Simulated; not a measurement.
# TmH4, a composed functional: a self-consistent calculation at fixed positions

Program: an electronic-structure code (development build), plane waves with its own PAW datasets. The system is an isolated atom, molecule or cluster in a periodic box.

## Input

Lengths are in Å, energies in eV and positions fractional. Keys for the starting density, mixing and convergence are left out.

```yaml
crystal:
  lattice:
    - [10.458058, 0.0, 0.0]
    - [0.0, 10.416273, 0.0]
    - [0.0, 0.0, 10.749579]
  atoms:
    - { symbol: Tm, position: [0.553518439, 0.541126759, 0.49598798] }
    - { symbol: H, position: [0.352347795, 0.565756739, 0.475474266] }
    - { symbol: H, position: [0.60248902, 0.353761248, 0.527201024] }
    - { symbol: H, position: [0.619893601, 0.646238752, 0.657207633] }
    - { symbol: H, position: [0.647652205, 0.621036017, 0.342792367] }
kpoints:
  mp_grid: { grid: [1, 1, 1], shift: [0.0, 0.0, 0.0] }
magnetization:
  spin_polarized: false
scf:
  occupations: { method: gaussian, width: 0.1799 }
  lower_state_search: standard
hamiltonian:
  pseudopotentials: { kind: paw }
  xc: { exchange: r2scan, correlation: pbesol }
total_charge: 1
basis:
  ecutwfc: 500
```

## Result

- Free energy: -12984.8902 eV per cell, -2596.9780 eV per atom (its zero depends on the PAW datasets)
- Energy extrapolated to zero smearing: -12984.7010 eV per cell
- Valence electrons: 26
- k-points at the start of the run: 1
- Spin: not polarised

Electrons near each atom are the smooth valence density's integral over a sphere (radii in Å: Tm 1.40, H 0.66). The spheres may overlap, only waves up to 11 Å⁻¹ are summed, and the values aren't ionic charges.

| Atom | Electrons |
|---|---|
| Tm 1 | 20.62 |
| H 2 | 0.52 |
| H 3 | 0.55 |
| H 4 | 0.52 |
| H 5 | 0.53 |

Long-wave Fourier components of the smooth valence density, as its integral over the cell times exp(-iG·r), in electrons:

| h k l | d, Å | Re | Im |
|---|---|---|---|
| 0 0 1 | 10.750 | -24.3 | -0.51 |
| 1 0 0 | 10.458 | -22.7 | 8.28 |
| 0 1 0 | 10.416 | -23.3 | 6.50 |
| 1 0 1 | 7.496 | 21.5 | -7.06 |
| 1 0 -1 | 7.496 | 21.4 | -7.73 |
| 0 1 1 | 7.481 | 22.3 | -5.05 |
| 0 1 -1 | 7.481 | 21.8 | -6.28 |
| 1 1 0 | 7.380 | 18.5 | -12.7 |
| 1 -1 0 | 7.380 | 22.6 | -1.63 |
| 1 1 1 | 6.084 | -18.3 | 11.1 |
| 1 1 -1 | 6.084 | -17.8 | 11.9 |
| 1 -1 1 | 6.084 | -21.1 | 1.05 |
| 1 -1 -1 | 6.084 | -21.1 | 2.12 |
| 0 0 2 | 5.375 | 20.5 | 0.94 |

This state isn't known to be the ground state.
